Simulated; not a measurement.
# Mn2GeMg2, a composed functional: a self-consistent calculation at fixed positions

Program: an electronic-structure code (development build), plane waves with its own PAW datasets. The cell is a crystal's, with a point defect. It was generated, and needn't be a real material.

## Input

Lengths are in Å, energies in eV and positions fractional. Keys for the starting density, mixing and convergence are left out.

```yaml
crystal:
  lattice:
    - [4.007393, 0.023566, 0.049475]
    - [0.023566, 3.935749, 0.019231]
    - [0.081653, 0.031739, 6.543123]
  atoms:
    - { symbol: Mn, position: [0.772646, 0.24015, 0.498197] }
    - { symbol: Mn, position: [0.2534, 0.752748, 0.497683] }
    - { symbol: Ge, position: [0.244581, 0.24789, 0.747573] }
    - { symbol: Mg, position: [0.270564, 0.247519, 0.154214] }
    - { symbol: Mg, position: [0.736515, 0.747303, 0.837706] }
kpoints:
  mp_grid: { grid: [5, 5, 3], shift: [0.0, 0.0, 0.5] }
magnetization:
  spin_polarized: false
scf:
  occupations: { method: fermi_dirac, width: 0.0131 }
  lower_state_search: "off"
hamiltonian:
  pseudopotentials: { kind: paw }
  xc: { exchange: pbe, correlation: pbe }
basis:
  ecutwfc: 420
```

## Result

- Free energy: -15937.0960 eV per cell, -3187.4192 eV per atom (its zero depends on the PAW datasets)
- Energy extrapolated to zero smearing: -15937.0928 eV per cell
- Valence electrons: 64
- k-points at the start of the run: 38
- Spin: not polarised

Electrons near each atom are the smooth valence density's integral over a sphere (radii in Å: Mn 1.40, Ge 1.40, Mg 1.40). The spheres may overlap, only waves up to 11 Å⁻¹ are summed, and the values aren't ionic charges.

| Atom | Electrons |
|---|---|
| Mn 1 | 14.25 |
| Mn 2 | 14.28 |
| Ge 3 | 13.10 |
| Mg 4 | 8.84 |
| Mg 5 | 8.83 |

Long-wave Fourier components of the smooth valence density, as its integral over the cell times exp(-iG·r), in electrons:

| h k l | d, Å | Re | Im |
|---|---|---|---|
| 0 0 1 | 6.541 | -17.9 | 12.6 |
| 1 0 0 | 4.006 | 0.15 | -11.2 |
| 0 1 0 | 3.935 | 1.10 | -11.0 |
| 1 0 1 | 3.455 | -4.34 | 0.48 |
| 0 1 1 | 3.386 | -2.96 | -0.34 |
| 1 0 -1 | 3.379 | -0.15 | -0.69 |
| 0 1 -1 | 3.358 | 1.19 | -0.18 |
| 0 0 2 | 3.271 | 5.55 | -0.09 |
| 1 1 0 | 2.824 | -3.13 | -1.56 |
| 1 -1 0 | 2.791 | 3.32 | 1.72 |
| 1 1 1 | 2.616 | -24.3 | -7.99 |
| 1 -1 1 | 2.577 | 24.1 | 6.90 |
| 1 1 -1 | 2.570 | -27.1 | 10.3 |
| 1 0 2 | 2.565 | -10.6 | 8.19 |

This state isn't known to be the ground state.
